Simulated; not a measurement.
# Ba8Zn8P8F8, a composed functional: a self-consistent calculation at fixed positions

Program: an electronic-structure code (development build), plane waves with its own PAW datasets. The cell is strained, with displaced atoms. It was generated, and needn't be a real material.

## Input

Lengths are in Å, energies in eV and positions fractional. Keys for the starting density, mixing and convergence are left out.

```yaml
crystal:
  lattice:
    - [8.249275, 4.150362, -0.001901]
    - [-0.004658, 8.31004, -0.005941]
    - [4.127018, -0.009088, 9.40786]
  atoms:
    - { symbol: Ba, position: [0.45981, 0.385257, 0.337238] }
    - { symbol: Ba, position: [0.424124, 0.896085, 0.32783] }
    - { symbol: Ba, position: [0.941962, 0.166197, 0.325334] }
    - { symbol: Ba, position: [0.957625, 0.662373, 0.324689] }
    - { symbol: Ba, position: [0.023223, 0.332469, 0.667971] }
    - { symbol: Ba, position: [0.003174, 0.892428, 0.689104] }
    - { symbol: Ba, position: [0.535664, 0.097369, 0.651587] }
    - { symbol: Ba, position: [0.525989, 0.603089, 0.675121] }
    - { symbol: Zn, position: [0.123342, 0.294199, 0.998437] }
    - { symbol: Zn, position: [0.15439, 0.813925, 0.988192] }
    - { symbol: Zn, position: [0.622833, 0.082655, 0.999729] }
    - { symbol: Zn, position: [0.639283, 0.56569, 0.00073] }
    - { symbol: Zn, position: [0.354475, 0.456382, 0.993729] }
    - { symbol: Zn, position: [0.355089, 0.970645, 0.008053] }
    - { symbol: Zn, position: [0.853616, 0.20074, 0.991527] }
    - { symbol: Zn, position: [0.88505, 0.671385, 0.990555] }
    - { symbol: P, position: [0.289897, 0.255213, 0.157127] }
    - { symbol: P, position: [0.289819, 0.717504, 0.151517] }
    - { symbol: P, position: [0.833402, 0.445037, 0.121475] }
    - { symbol: P, position: [0.769899, 0.991596, 0.170605] }
    - { symbol: P, position: [0.207112, 0.057218, 0.862866] }
    - { symbol: P, position: [0.150619, 0.554779, 0.866423] }
    - { symbol: P, position: [0.632123, 0.282442, 0.890427] }
    - { symbol: P, position: [0.685133, 0.771152, 0.840961] }
    - { symbol: F, position: [0.384627, 0.156742, 0.504885] }
    - { symbol: F, position: [0.350689, 0.691634, 0.52746] }
    - { symbol: F, position: [0.906856, 0.397382, 0.490269] }
    - { symbol: F, position: [0.87511, 0.93724, 0.515018] }
    - { symbol: F, position: [0.118954, 0.056247, 0.483126] }
    - { symbol: F, position: [0.132925, 0.524775, 0.504014] }
    - { symbol: F, position: [0.606825, 0.331888, 0.513622] }
    - { symbol: F, position: [0.646588, 0.817504, 0.504178] }
kpoints:
  mp_grid: { grid: [3, 3, 2], shift: [0.5, 0.0, 0.5] }
magnetization:
  spin_polarized: false
scf:
  occupations: { method: fermi_dirac }
  lower_state_search: "off"
hamiltonian:
  pseudopotentials: { kind: paw }
  xc: { exchange: r2scan, correlation: pbe }
basis:
  ecutwfc: 500
```

## Result

- Free energy: -86902.6627 eV per cell, -2715.7082 eV per atom (its zero depends on the PAW datasets)
- Energy extrapolated to zero smearing: -86902.6616 eV per cell
- Valence electrons: 272
- k-points at the start of the run: 9
- Spin: not polarised

Electrons near each atom are the smooth valence density's integral over a sphere (radii in Å: Ba 1.40, Zn 1.40, P 1.39, F 0.96). The spheres may overlap, only waves up to 11 Å⁻¹ are summed, and the values aren't ionic charges.

| Atom | Electrons |
|---|---|
| Ba 1 | 7.38 |
| Ba 2 | 7.38 |
| Ba 3 | 7.41 |
| Ba 4 | 7.38 |
| Ba 5 | 7.40 |
| Ba 6 | 7.37 |
| Ba 7 | 7.47 |
| Ba 8 | 7.37 |
| Zn 9 | 11.83 |
| Zn 10 | 11.26 |
| Zn 11 | 11.63 |
| Zn 12 | 11.29 |
| Zn 13 | 11.64 |
| Zn 14 | 11.38 |
| Zn 15 | 11.34 |
| Zn 16 | 11.58 |
| P 17 | 4.62 |
| P 18 | 4.61 |
| P 19 | 4.84 |
| P 20 | 4.48 |
| P 21 | 4.92 |
| P 22 | 4.85 |
| P 23 | 5.12 |
| P 24 | 4.52 |
| F 25 | 6.78 |
| F 26 | 6.75 |
| F 27 | 6.79 |
| F 28 | 6.77 |
| F 29 | 6.79 |
| F 30 | 6.74 |
| F 31 | 6.78 |
| F 32 | 6.78 |

Long-wave Fourier components of the smooth valence density, as its integral over the cell times exp(-iG·r), in electrons:

| h k l | d, Å | Re | Im |
|---|---|---|---|
| 0 0 1 | 9.407 | 26.4 | 2.65 |
| 1 0 1 | 7.558 | -1.77 | -2.30 |
| 1 0 0 | 7.556 | 2.27 | -3.35 |
| 0 1 0 | 7.283 | 1.93 | -8.65 |
| 1 1 0 | 7.280 | 0.28 | -1.53 |
| 0 1 -1 | 6.394 | -1.89 | -0.91 |
| 1 1 1 | 6.382 | -0.13 | -1.37 |
| 1 1 -1 | 5.286 | 1.05 | -3.56 |
| 0 1 1 | 5.282 | -7.50 | -0.69 |
| 1 0 2 | 4.994 | 0.91 | 2.89 |
| 1 0 -1 | 4.992 | 2.26 | -0.43 |
| 0 0 2 | 4.704 | 98.8 | 0.99 |
| 1 -1 1 | 4.556 | -6.76 | -3.12 |
| 2 1 1 | 4.551 | -0.23 | 1.86 |

This state isn't known to be the ground state.
